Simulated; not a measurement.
# S2CrK, r2SCAN: a self-consistent calculation at fixed positions

Program: an electronic-structure code (development build), plane waves with its own PAW datasets. The cell is a known structure type with other elements put in, then strained and with its atoms displaced. It was generated, and needn't be a real material.

## Input

Lengths are in Å, energies in eV and positions fractional. Keys for the starting density, mixing and convergence are left out.

```yaml
crystal:
  lattice:
    - [0.005644, 3.734393, -0.015985]
    - [3.242954, -1.862308, 0.00564]
    - [-1.072266, 1.896656, -7.265711]
  atoms:
    - { symbol: S, position: [0.804423, 0.735428, 0.178858] }
    - { symbol: S, position: [0.227407, 0.246013, 0.758269] }
    - { symbol: Cr, position: [0.510067, 0.923655, 0.982482] }
    - { symbol: K, position: [0.034332, 0.46363, 0.49086] }
kpoints:
  mp_grid: { grid: [6, 6, 3], shift: [0.0, 0.5, 0.5] }
magnetization:
  spin_polarized: false
scf:
  occupations: { method: fermi_dirac, width: 0.0453 }
  lower_state_search: "off"
hamiltonian:
  pseudopotentials: { kind: paw }
  xc: r2scan
basis:
  ecutwfc: 500
```

## Result

- Free energy: -6738.2148 eV per cell, -1684.5537 eV per atom (its zero depends on the PAW datasets)
- Energy extrapolated to zero smearing: -6738.1792 eV per cell
- Valence electrons: 35
- k-points at the start of the run: 54
- Spin: not polarised

Electrons near each atom are the smooth valence density's integral over a sphere (radii in Å: S 1.32, Cr 1.40, K 1.40). The spheres may overlap, only waves up to 11 Å⁻¹ are summed, and the values aren't ionic charges.

| Atom | Electrons |
|---|---|
| S 1 | 5.28 |
| S 2 | 5.28 |
| Cr 3 | 12.84 |
| K 4 | 7.93 |

Long-wave Fourier components of the smooth valence density, as the integral over the cell of the density times exp(-iG·r), in electrons:

| h k l | d, Å | Re | Im |
|---|---|---|---|
| 0 0 1 | 7.258 | 7.45 | 1.49 |
| 0 0 2 | 3.629 | 10.2 | 0.54 |
| 0 1 0 | 3.211 | 3.15 | 3.25 |
| 1 0 0 | 3.202 | -3.00 | -0.70 |
| 1 -1 1 | 3.201 | -3.94 | 2.06 |
| 1 0 1 | 3.113 | -9.05 | 0.93 |
| 0 1 -1 | 3.109 | 8.55 | 5.14 |
| 1 -1 0 | 3.093 | -7.49 | 6.31 |
| 0 1 1 | 2.790 | 16.1 | 7.38 |
| 1 -1 2 | 2.788 | -17.1 | 3.29 |
| 1 0 -1 | 2.775 | -17.0 | 3.94 |
| 1 0 2 | 2.610 | -3.01 | -1.45 |
| 0 1 -2 | 2.600 | 2.14 | 2.32 |
| 1 -1 -1 | 2.588 | -1.02 | 2.35 |

This state isn't known to be the ground state. Spin polarisation was switched off, and a magnetic state may lie much lower.
